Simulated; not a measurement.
# Cs2Br6Re, PBE: a self-consistent calculation at fixed positions

Program: an electronic-structure code (development build), plane waves with its own PAW datasets. The cell is a known structure type with other elements put in, then strained and with its atoms displaced. It was generated, and needn't be a real material.

## Input

Lengths are in Å, energies in eV and positions fractional. Keys for the starting density, mixing and convergence are left out.

```yaml
crystal:
  lattice:
    - [0.068876, 5.363081, 5.485185]
    - [5.280861, 0.15254, 5.40152]
    - [5.412315, 5.410871, 0.021086]
  atoms:
    - { symbol: Cs, position: [0.239709, 0.248789, 0.251601] }
    - { symbol: Cs, position: [0.709706, 0.824275, 0.706334] }
    - { symbol: Br, position: [0.762463, 0.198485, 0.245005] }
    - { symbol: Br, position: [0.28874, 0.723408, 0.249435] }
    - { symbol: Br, position: [0.196027, 0.786979, 0.75317] }
    - { symbol: Br, position: [0.789247, 0.262404, 0.72473] }
    - { symbol: Br, position: [0.224923, 0.210952, 0.777106] }
    - { symbol: Br, position: [0.814746, 0.712655, 0.216901] }
    - { symbol: Re, position: [0.014812, 0.002822, 0.962803] }
kpoints:
  mp_grid: { grid: [3, 3, 3], shift: [0.0, 0.5, 0.5] }
magnetization:
  spin_polarized: false
scf:
  occupations: { method: fermi_dirac }
  lower_state_search: "off"
hamiltonian:
  pseudopotentials: { kind: paw }
  xc: pbe
basis:
  ecutwfc: 420
```

## Result

- Free energy: -38915.8689 eV per cell, -4323.9854 eV per atom (its zero depends on the PAW datasets)
- Energy extrapolated to zero smearing: -38915.6903 eV per cell
- Valence electrons: 75
- k-points at the start of the run: 14
- Spin: not polarised

Electrons near each atom are the smooth valence density's integral over a sphere (radii in Å: Cs 1.40, Br 1.40, Re 1.40). The spheres may overlap, only waves up to 11 Å⁻¹ are summed, and the values aren't ionic charges.

| Atom | Electrons |
|---|---|
| Cs 1 | 6.70 |
| Cs 2 | 6.71 |
| Br 3 | 6.11 |
| Br 4 | 6.02 |
| Br 5 | 6.28 |
| Br 6 | 6.14 |
| Br 7 | 6.28 |
| Br 8 | 6.09 |
| Re 9 | 13.69 |

Long-wave Fourier components of the smooth valence density, as the integral over the cell of the density times exp(-iG·r), in electrons:

| h k l | d, Å | Re | Im |
|---|---|---|---|
| 1 1 1 | 6.273 | 15.4 | 1.77 |
| 0 0 1 | 6.240 | 12.1 | 2.39 |
| 1 0 0 | 6.162 | 16.9 | -1.40 |
| 0 1 0 | 6.036 | 17.4 | -0.68 |
| 1 1 0 | 5.432 | 10.7 | -1.93 |
| 0 1 1 | 5.309 | 10.3 | 7.26 |
| 1 0 1 | 5.307 | 10.8 | 0.36 |
| 2 1 1 | 3.834 | 11.1 | 7.58 |
| 1 1 2 | 3.826 | 9.82 | 5.29 |
| 1 0 -1 | 3.820 | 10.9 | -5.52 |
| 1 2 1 | 3.774 | 11.4 | -5.59 |
| 0 1 -1 | 3.759 | 9.23 | -6.49 |
| 1 -1 0 | 3.684 | 9.75 | 1.30 |
| 2 2 1 | 3.280 | 9.56 | -0.56 |

This state isn't known to be the ground state.
